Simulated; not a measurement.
# Cr2S2, PBE +U: a self-consistent calculation at fixed positions

Program: an electronic-structure code (development build), plane waves with its own PAW datasets. The cell is a known structure type with other elements put in, at an estimated volume. It was generated, and needn't be a real material.

## Input

Lengths are in Å, energies in eV and positions fractional. Keys for the starting density, mixing and convergence are left out.

```yaml
crystal:
  lattice:
    - [5.27589813, 2.63794906, 2.63794906]
    - [2.63794906, 5.27589813, 2.63794906]
    - [2.63794906, 2.63794906, 5.27589813]
  atoms:
    - { symbol: Cr, position: [0.0, 0.0, 0.0], spin: 4.0 }
    - { symbol: Cr, position: [0.5, 0.5, 0.5], spin: -4.0 }
    - { symbol: S, position: [0.25, 0.25, 0.25] }
    - { symbol: S, position: [0.75, 0.75, 0.75] }
kpoints:
  mp_grid: { grid: [6, 6, 6], shift: [0.0, 0.0, 0.0] }
magnetization:
  spin_polarized: true
scf:
  occupations: { method: fermi_dirac, width: 0.0281 }
hamiltonian:
  pseudopotentials: { kind: paw }
  xc: pbe
  hubbard:
    projectors: all-electron-ortho-atomic
    sites: [{ species: Cr, l: d, u_eff: 1.55 }]
basis:
  ecutwfc: 420
```

## Result

- Free energy: -8559.8492 eV per cell, -2139.9623 eV per atom (its zero depends on the PAW datasets)
- Energy extrapolated to zero smearing: -8559.8470 eV per cell
- Valence electrons: 40
- k-points at the start of the run: 32
- Spin: collinear
- Total spin moment of the cell: about -8.0 μB

Electrons near each atom are the smooth valence density's integral over a sphere (radii in Å: Cr 1.40, S 1.32). The spheres may overlap, only waves up to 11 Å⁻¹ are summed, and the values aren't ionic charges. The spin moments are the program's own, from other spheres that don't overlap.

| Atom | Electrons | Spin moment, μB |
|---|---|---|
| Cr 1 | 12.91 | -3.68 |
| Cr 2 | 12.91 | -3.68 |
| S 3 | 5.37 | 0.13 |
| S 4 | 5.37 | 0.13 |

Long-wave Fourier components of the smooth valence density, as the integral over the cell of the density times exp(-iG·r), in electrons:

| h k l | d, Å | Re | Im |
|---|---|---|---|
| 1 1 0 | 3.046 | 13.5 | 0.00 |
| 0 1 1 | 3.046 | 13.5 | 0.00 |
| 1 0 1 | 3.046 | 13.5 | 0.00 |
| 2 2 2 | 3.046 | 13.5 | 0.00 |
| 1 1 2 | 2.638 | 21.2 | 0.00 |
| 1 2 1 | 2.638 | 21.2 | 0.00 |
| 2 1 1 | 2.638 | 21.2 | 0.00 |
| 0 1 -1 | 1.865 | 13.5 | 0.00 |
| 1 0 -1 | 1.865 | 13.5 | 0.00 |
| 1 -1 0 | 1.865 | 13.5 | 0.00 |
| 2 3 3 | 1.865 | 13.5 | 0.00 |
| 3 2 3 | 1.865 | 13.5 | 0.00 |
| 3 3 2 | 1.865 | 13.5 | 0.00 |
| 0 0 2 | 1.591 | 9.91 | 0.00 |

This state isn't known to be the ground state.
